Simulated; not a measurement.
# Rh2Na2Te2, a composed functional: a self-consistent calculation at fixed positions

Program: an electronic-structure code (development build), plane waves with its own PAW datasets. The cell is a known structure type with other elements put in, at an estimated volume. It was generated, and needn't be a real material.

## Input

Lengths are in Å, energies in eV and positions fractional. Keys for the starting density, mixing and convergence are left out.

```yaml
crystal:
  lattice:
    - [4.37954266, 0.0, 0.0]
    - [0.0, 4.37954266, 0.0]
    - [0.0, 0.0, 7.10925715]
  atoms:
    - { symbol: Rh, position: [0.75, 0.25, 0.5] }
    - { symbol: Rh, position: [0.25, 0.75, 0.5] }
    - { symbol: Na, position: [0.25, 0.25, 0.166] }
    - { symbol: Na, position: [0.75, 0.75, 0.834] }
    - { symbol: Te, position: [0.25, 0.25, 0.723] }
    - { symbol: Te, position: [0.75, 0.75, 0.277] }
kpoints:
  mp_grid: { grid: [4, 4, 3], shift: [0.0, 0.0, 0.0] }
magnetization:
  spin_polarized: false
scf:
  occupations: { method: fermi_dirac }
  lower_state_search: "off"
hamiltonian:
  pseudopotentials: { kind: paw }
  xc: { exchange: r2scan, correlation: pbe }
basis:
  ecutwfc: 500
```

## Result

- Free energy: -29798.5540 eV per cell, -4966.4257 eV per atom (its zero depends on the PAW datasets)
- Energy extrapolated to zero smearing: -29798.4396 eV per cell
- Valence electrons: 84
- k-points at the start of the run: 12
- Spin: not polarised

Electrons near each atom are the smooth valence density's integral over a sphere (radii in Å: Rh 1.40, Na 1.40, Te 1.40). The spheres may overlap, only waves up to 11 Å⁻¹ are summed, and the values aren't ionic charges.

| Atom | Electrons |
|---|---|
| Rh 1 | 16.20 |
| Rh 2 | 16.20 |
| Na 3 | 8.28 |
| Na 4 | 8.28 |
| Te 5 | 14.20 |
| Te 6 | 14.20 |

Long-wave Fourier components of the smooth valence density, as its integral over the cell times exp(-iG·r), in electrons:

| h k l | d, Å | Re | Im |
|---|---|---|---|
| 0 0 1 | 7.109 | -27.7 | 0.00 |
| 0 1 1 | 3.729 | 9.35 | 0.00 |
| 0 1 -1 | 3.729 | -9.35 | 0.00 |
| 1 0 1 | 3.729 | 9.35 | 0.00 |
| 1 0 -1 | 3.729 | -9.35 | 0.00 |
| 0 0 2 | 3.555 | -2.97 | 0.00 |
| 1 1 0 | 3.097 | -10.7 | 0.00 |
| 1 -1 0 | 3.097 | 10.7 | 0.00 |
| 1 1 1 | 2.839 | -24.1 | 0.00 |
| 1 1 -1 | 2.839 | -24.1 | 0.00 |
| 1 -1 1 | 2.839 | 24.1 | 0.00 |
| 1 -1 -1 | 2.839 | 24.1 | 0.00 |
| 0 1 2 | 2.760 | -16.8 | 0.00 |
| 0 1 -2 | 2.760 | 16.8 | 0.00 |

This state isn't known to be the ground state.
